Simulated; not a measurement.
# Se2Ni2, a composed functional: a self-consistent calculation at fixed positions

Program: an electronic-structure code (development build), plane waves with its own PAW datasets. The cell is a known structure type with other elements put in, then strained and with its atoms displaced. It was generated, and needn't be a real material.

## Input

Lengths are in Å, energies in eV and positions fractional. Keys for the starting density, mixing and convergence are left out.

```yaml
crystal:
  lattice:
    - [1.778327, 3.079526, 0.005375]
    - [-1.79041, 3.086502, -0.002676]
    - [0.011566, 0.002238, 5.103213]
  atoms:
    - { symbol: Se, position: [0.347771, 0.343933, 0.221155] }
    - { symbol: Se, position: [0.659109, 0.727765, 0.792425] }
    - { symbol: Ni, position: [0.94524, 0.070579, 0.959712], spin: 2.0 }
    - { symbol: Ni, position: [0.044546, 0.96668, 0.471446], spin: 2.0 }
kpoints:
  mp_grid: { grid: [6, 6, 4], shift: [0, 0, 0] }
magnetization:
  spin_polarized: true
scf:
  occupations: { method: fermi_dirac }
hamiltonian:
  pseudopotentials: { kind: paw }
  xc:
    exchange: pbe
    correlation: pbe
    exx: { coeff: 0.144, omega: 0.329 }
basis:
  ecutwfc: 420
```

## Result

- Free energy: -22616.8915 eV per cell, -5654.2229 eV per atom (its zero depends on the PAW datasets)
- Energy extrapolated to zero smearing: -22616.8654 eV per cell
- Valence electrons: 68
- k-points at the start of the run: 76
- Spin: collinear
- Total spin moment of the cell: about 0.1 μB

Electrons near each atom are the smooth valence density's integral over a sphere (radii in Å: Se 1.40, Ni 1.38). The spheres may overlap, only waves up to 11 Å⁻¹ are summed, and the values aren't ionic charges. The spin moments are the program's own, from other spheres that don't overlap.

| Atom | Electrons | Spin moment, μB |
|---|---|---|
| Se 1 | 15.34 | -0.02 |
| Se 2 | 15.52 | -0.03 |
| Ni 3 | 18.52 | -0.58 |
| Ni 4 | 17.78 | 0.76 |

Long-wave Fourier components of the smooth valence density, as its integral over the cell times exp(-iG·r), in electrons:

| h k l | d, Å | Re | Im |
|---|---|---|---|
| 0 0 1 | 5.103 | 5.83 | 0.91 |
| 0 1 0 | 3.094 | 18.3 | -1.28 |
| 1 0 0 | 3.083 | 13.9 | 1.13 |
| 1 1 0 | 3.083 | 15.2 | 0.78 |
| 0 1 -1 | 2.650 | 13.3 | -11.6 |
| 1 0 1 | 2.644 | -20.7 | 9.68 |
| 0 1 1 | 2.642 | -18.2 | -2.08 |
| 1 1 1 | 2.640 | 12.7 | -3.22 |
| 1 1 -1 | 2.638 | -18.4 | 2.49 |
| 1 0 -1 | 2.634 | 14.9 | 7.12 |
| 0 0 2 | 2.552 | 5.25 | 12.0 |
| 0 1 -2 | 1.972 | 27.3 | -11.6 |
| 1 0 2 | 1.970 | 19.3 | 8.41 |
| 1 1 2 | 1.966 | 32.0 | 2.75 |

This state isn't known to be the ground state.
